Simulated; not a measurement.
# BeCuN2Er2, a composed functional: a self-consistent calculation at fixed positions

Program: an electronic-structure code (development build), plane waves with its own PAW datasets. The cell is a stack of two films. It was generated, and needn't be a real material.

## Input

Lengths are in Å, energies in eV and positions fractional. Keys for the starting density, mixing and convergence are left out.

```yaml
crystal:
  lattice:
    - [3.709981, -0.003913, 0.018301]
    - [0.003309, -3.12364, -0.005904]
    - [0.039424, 0.01504, 7.99755]
  atoms:
    - { symbol: Be, position: [0.834838, 0.573216, 0.116163], spin: 0.0 }
    - { symbol: Cu, position: [0.319932, 0.055888, 0.107062], spin: 1.0 }
    - { symbol: "N", position: [0.590685, 0.104127, 0.46789], spin: 0.0 }
    - { symbol: "N", position: [0.149039, 0.56024, 0.801889], spin: 0.0 }
    - { symbol: Er, position: [0.126978, 0.685947, 0.450152], spin: 3.0 }
    - { symbol: Er, position: [0.546666, 0.137325, 0.761087], spin: 3.0 }
kpoints:
  mp_grid: { grid: [5, 6, 3], shift: [0.0, 0.5, 0.5] }
magnetization:
  spin_polarized: true
scf:
  occupations: { method: fermi_dirac }
hamiltonian:
  pseudopotentials: { kind: paw }
  xc: { exchange: r2scan, correlation: pbesol }
basis:
  ecutwfc: 500
```

## Result

- Free energy: -31726.6333 eV per cell, -5287.7722 eV per atom (its zero depends on the PAW datasets)
- Energy extrapolated to zero smearing: -31726.6063 eV per cell
- Valence electrons: 75
- k-points at the start of the run: 45
- Spin: collinear
- Total spin moment of the cell: about 6.0 μB

Electrons near each atom are the smooth valence density's integral over a sphere (radii in Å: Be 1.31, Cu 1.40, N 1.02, Er 1.40). The spheres may overlap, only waves up to 11 Å⁻¹ are summed, and the values aren't ionic charges. The spin moments are the program's own, from other spheres that don't overlap.

| Atom | Electrons | Spin moment, μB |
|---|---|---|
| Be 1 | 1.53 | 0.01 |
| Cu 2 | 18.41 | 0.00 |
| N 3 | 4.87 | -0.01 |
| N 4 | 4.85 | -0.02 |
| Er 5 | 19.96 | 2.94 |
| Er 6 | 20.22 | 2.92 |

Long-wave Fourier components of the smooth valence density, as its integral over the cell times exp(-iG·r), in electrons:

| h k l | d, Å | Re | Im |
|---|---|---|---|
| 0 0 1 | 7.997 | -5.66 | 5.22 |
| 0 0 2 | 3.999 | 1.14 | -0.36 |
| 1 0 0 | 3.710 | -11.6 | -21.7 |
| 1 0 1 | 3.378 | -24.9 | -14.1 |
| 1 0 -1 | 3.353 | 0.61 | 8.74 |
| 0 1 0 | 3.124 | 16.9 | -3.39 |
| 0 1 -1 | 2.913 | 2.33 | -13.5 |
| 0 1 1 | 2.906 | 22.6 | -15.2 |
| 1 0 2 | 2.733 | 9.06 | -1.34 |
| 1 0 -2 | 2.706 | 20.9 | -20.0 |
| 0 0 3 | 2.666 | -22.2 | -40.1 |
| 0 1 -2 | 2.466 | 4.62 | 29.5 |
| 0 1 2 | 2.457 | -14.7 | 0.87 |
| 1 1 0 | 2.392 | -11.1 | 18.5 |

This state isn't known to be the ground state. An open f shell has many self-consistent states, and a run often ends in a higher one.
